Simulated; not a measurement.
# Mg2W2O7, a composed functional: a self-consistent calculation at fixed positions

Program: an electronic-structure code (development build), plane waves with its own PAW datasets. The cell is a crystal's, with a point defect. It was generated, and needn't be a real material.

## Input

Lengths are in Å, energies in eV and positions fractional. Keys for the starting density, mixing and convergence are left out.

```yaml
crystal:
  lattice:
    - [4.824868, -0.062534, -0.010472]
    - [-0.075699, 5.613798, -0.190774]
    - [-0.093357, -0.164634, 5.006581]
  atoms:
    - { symbol: Mg, position: [0.4886, 0.671804, 0.252171] }
    - { symbol: Mg, position: [0.501214, 0.342154, 0.762702] }
    - { symbol: W, position: [0.999851, 0.197035, 0.242522] }
    - { symbol: W, position: [0.000199, 0.825115, 0.762083] }
    - { symbol: O, position: [0.217685, 0.113478, 0.931307] }
    - { symbol: O, position: [0.783, 0.115129, 0.566212] }
    - { symbol: O, position: [0.784407, 0.896057, 0.069609] }
    - { symbol: O, position: [0.224956, 0.894486, 0.438792] }
    - { symbol: O, position: [0.266555, 0.381388, 0.403673] }
    - { symbol: O, position: [0.736294, 0.38648, 0.111623] }
    - { symbol: O, position: [0.74349, 0.618841, 0.598265] }
kpoints:
  mp_grid: { grid: [4, 3, 4], shift: [0.0, 0.0, 0.0] }
magnetization:
  spin_polarized: false
scf:
  occupations: { method: tetrahedron }
  lower_state_search: "off"
hamiltonian:
  pseudopotentials: { kind: paw }
  xc: { exchange: { b88: 0.72, rpbe: 0.28 }, correlation: pbe }
basis:
  ecutwfc: 420
```

## Result

- Free energy: -28668.7887 eV per cell, -2606.2535 eV per atom (its zero depends on the PAW datasets)
- Valence electrons: 90
- k-points at the start of the run: 26
- Spin: not polarised

Electrons near each atom are the smooth valence density's integral over a sphere (radii in Å: Mg 1.40, W 1.40, O 0.95). The spheres may overlap, only waves up to 11 Å⁻¹ are summed, and the values aren't ionic charges.

| Atom | Electrons |
|---|---|
| Mg 1 | 9.33 |
| Mg 2 | 9.32 |
| W 3 | 13.36 |
| W 4 | 12.90 |
| O 5 | 5.79 |
| O 6 | 5.69 |
| O 7 | 5.78 |
| O 8 | 5.70 |
| O 9 | 5.82 |
| O 10 | 5.79 |
| O 11 | 5.77 |

Long-wave Fourier components of the smooth valence density, as its integral over the cell times exp(-iG·r), in electrons:

| h k l | d, Å | Re | Im |
|---|---|---|---|
| 0 1 0 | 5.603 | 4.63 | -4.25 |
| 0 0 1 | 4.998 | -3.12 | -3.27 |
| 1 0 0 | 4.822 | 6.90 | 4.71 |
| 0 1 -1 | 3.861 | 7.13 | -5.80 |
| 1 -1 0 | 3.706 | 21.0 | -3.04 |
| 0 1 1 | 3.611 | -0.32 | -0.01 |
| 1 1 0 | 3.606 | 15.5 | -3.98 |
| 1 0 -1 | 3.509 | 3.73 | 3.16 |
| 1 0 1 | 3.433 | -1.72 | 4.21 |
| 1 -1 1 | 3.017 | 29.4 | 0.27 |
| 1 1 -1 | 3.011 | 19.5 | -0.28 |
| 1 -1 -1 | 2.939 | -21.8 | -6.42 |
| 1 1 1 | 2.845 | -23.1 | -2.27 |
| 0 2 0 | 2.801 | -11.2 | 5.83 |

This state isn't known to be the ground state.
